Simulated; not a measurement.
# Nd4Ni3O8, PBE: a self-consistent calculation at fixed positions

Program: an electronic-structure code (development build), plane waves with its own PAW datasets. The cell matches entry 4339334 of the Crystallography Open Database, at 0.962 times its volume per atom.

## Input

Lengths are in Å, energies in eV and positions fractional. Keys for the starting density, mixing and convergence are left out.

```yaml
crystal:
  lattice:
    - [-1.93202067, 1.93202067, 12.48394053]
    - [1.93202067, -1.93202067, 12.48394053]
    - [1.93202067, 1.93202067, -12.48394053]
  atoms:
    - { symbol: Nd, position: [0.43428, 0.43428, 0.0], spin: 3.0 }
    - { symbol: Nd, position: [0.56572, 0.56572, 0.0], spin: 3.0 }
    - { symbol: Nd, position: [0.29818, 0.29818, 0.0], spin: 3.0 }
    - { symbol: Nd, position: [0.70182, 0.70182, 0.0], spin: 3.0 }
    - { symbol: Ni, position: [0.0, 0.0, 0.0], spin: -2.0 }
    - { symbol: Ni, position: [0.12437, 0.12437, 0.0], spin: -2.0 }
    - { symbol: Ni, position: [0.87563, 0.87563, 0.0], spin: -2.0 }
    - { symbol: O, position: [0.5, 0.0, 0.5] }
    - { symbol: O, position: [0.0, 0.5, 0.5] }
    - { symbol: O, position: [0.62617, 0.12617, 0.5] }
    - { symbol: O, position: [0.12617, 0.62617, 0.5] }
    - { symbol: O, position: [0.37383, 0.87383, 0.5] }
    - { symbol: O, position: [0.87383, 0.37383, 0.5] }
    - { symbol: O, position: [0.75, 0.25, 0.5] }
    - { symbol: O, position: [0.25, 0.75, 0.5] }
  symmetry: { detect: false, time_reversal: true }
kpoints:
  mp_grid: { grid: [5, 5, 7], shift: [0.5, 0.5, 0.0] }
magnetization:
  spin_polarized: true
scf:
  occupations: { method: methfessel_paxton, width: 0.0421 }
  lower_state_search: "off"
hamiltonian:
  pseudopotentials: { kind: paw }
  xc: pbe
basis:
  ecutwfc: 420
```

## Result

- Free energy: -51397.7689 eV per cell, -3426.5179 eV per atom (its zero depends on the PAW datasets)
- Energy extrapolated to zero smearing: -51397.7692 eV per cell
- Valence electrons: 158
- k-points at the start of the run: 88
- Spin: collinear
- Total spin moment of the cell: about 10.8 μB

Electrons near each atom are the smooth valence density's integral over a sphere (radii in Å: Nd 1.40, Ni 1.38, O 0.95). The spheres may overlap, only waves up to 11 Å⁻¹ are summed, and the values aren't ionic charges. The spin moments are the program's own, from other spheres that don't overlap.

| Atom | Electrons | Spin moment, μB |
|---|---|---|
| Nd 1 | 11.66 | 2.94 |
| Nd 2 | 11.66 | 2.94 |
| Nd 3 | 11.66 | 2.83 |
| Nd 4 | 11.66 | 2.83 |
| Ni 5 | 18.25 | -0.37 |
| Ni 6 | 18.23 | -0.36 |
| Ni 7 | 18.23 | -0.36 |
| O 8 | 5.71 | -0.05 |
| O 9 | 5.71 | -0.05 |
| O 10 | 5.70 | -0.05 |
| O 11 | 5.70 | -0.05 |
| O 12 | 5.70 | -0.05 |
| O 13 | 5.70 | -0.05 |
| O 14 | 5.75 | -0.05 |
| O 15 | 5.75 | -0.05 |

Long-wave Fourier components of the smooth valence density, as its integral over the cell times exp(-iG·r), in electrons:

| h k l | d, Å | Re | Im |
|---|---|---|---|
| 1 1 -1 | 12.484 | 13.7 | 0.00 |
| 2 2 -2 | 6.242 | -10.4 | 0.00 |
| 3 3 -3 | 4.161 | 5.38 | 0.00 |
| 0 1 -1 | 3.819 | 15.6 | 0.00 |
| 0 1 0 | 3.819 | 15.6 | 0.00 |
| 1 0 0 | 3.819 | 15.6 | 0.00 |
| 1 0 -1 | 3.819 | 15.6 | 0.00 |
| 1 2 -2 | 3.505 | 1.54 | 0.00 |
| 1 2 -1 | 3.505 | 1.54 | 0.00 |
| 2 1 -1 | 3.505 | 1.54 | 0.00 |
| 2 1 -2 | 3.505 | 1.54 | 0.00 |
| 4 4 -4 | 3.121 | 54.0 | 0.00 |
| 2 3 -3 | 3.056 | -13.2 | 0.00 |
| 2 3 -2 | 3.056 | -13.2 | 0.00 |

This state isn't known to be the ground state. An open f shell has many self-consistent states, and a run often ends in a higher one.
